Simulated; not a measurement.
# In2ZnS4, r2SCAN: a self-consistent calculation at fixed positions

Program: an electronic-structure code (development build), plane waves with its own PAW datasets. The cell is a known structure type with other elements put in, then strained and with its atoms displaced. It was generated, and needn't be a real material.

## Input

Lengths are in Å, energies in eV and positions fractional. Keys for the starting density, mixing and convergence are left out.

```yaml
crystal:
  lattice:
    - [-0.019873, 5.503843, 0.016894]
    - [5.497442, -0.019873, 0.010613]
    - [2.728175, 2.725097, -5.48566]
  atoms:
    - { symbol: In, position: [0.492058, 0.485149, 0.014757] }
    - { symbol: In, position: [0.752426, 0.251882, 0.500985] }
    - { symbol: Zn, position: [0.026538, 0.03329, 0.979502] }
    - { symbol: S, position: [0.403841, 0.390277, 0.730909] }
    - { symbol: S, position: [0.623655, 0.098185, 0.260041] }
    - { symbol: S, position: [0.851485, 0.880447, 0.73549] }
    - { symbol: S, position: [0.178409, 0.669966, 0.187829] }
kpoints:
  mp_grid: { grid: [4, 4, 4], shift: [0.5, 0.0, 0.5] }
magnetization:
  spin_polarized: false
scf:
  occupations: { method: cold, width: 0.0722 }
  lower_state_search: "off"
hamiltonian:
  pseudopotentials: { kind: paw }
  xc: r2scan
basis:
  ecutwfc: 500
```

## Result

- Free energy: -18176.6133 eV per cell, -2596.6590 eV per atom (its zero depends on the PAW datasets)
- Energy extrapolated to zero smearing: -18176.6133 eV per cell
- Valence electrons: 62
- k-points at the start of the run: 32
- Spin: not polarised

Electrons near each atom are the smooth valence density's integral over a sphere (radii in Å: In 1.40, Zn 1.40, S 1.32). The spheres may overlap, only waves up to 11 Å⁻¹ are summed, and the values aren't ionic charges.

| Atom | Electrons |
|---|---|
| In 1 | 11.83 |
| In 2 | 11.73 |
| Zn 3 | 11.27 |
| S 4 | 5.54 |
| S 5 | 5.40 |
| S 6 | 5.51 |
| S 7 | 5.52 |

Long-wave Fourier components of the smooth valence density, as the integral over the cell of the density times exp(-iG·r), in electrons:

| h k l | d, Å | Re | Im |
|---|---|---|---|
| 0 0 1 | 5.499 | 10.8 | 0.80 |
| 1 0 0 | 4.934 | -2.22 | 8.06 |
| 0 1 0 | 4.925 | 1.07 | -11.5 |
| 1 0 1 | 4.910 | -0.73 | -11.4 |
| 0 1 1 | 4.910 | 0.05 | 9.20 |
| 1 -1 0 | 3.904 | 9.25 | 1.21 |
| 1 1 1 | 3.875 | 8.97 | -2.16 |
| 1 -1 -1 | 3.186 | 22.5 | -11.8 |
| 1 -1 1 | 3.181 | 23.0 | 11.8 |
| 1 1 0 | 3.179 | 25.5 | 8.85 |
| 1 1 2 | 3.157 | 25.6 | -13.1 |
| 1 0 -1 | 3.060 | 2.18 | -12.4 |
| 0 1 -1 | 3.056 | -0.53 | 5.36 |
| 0 1 2 | 3.045 | 1.33 | -5.28 |

This state isn't known to be the ground state.
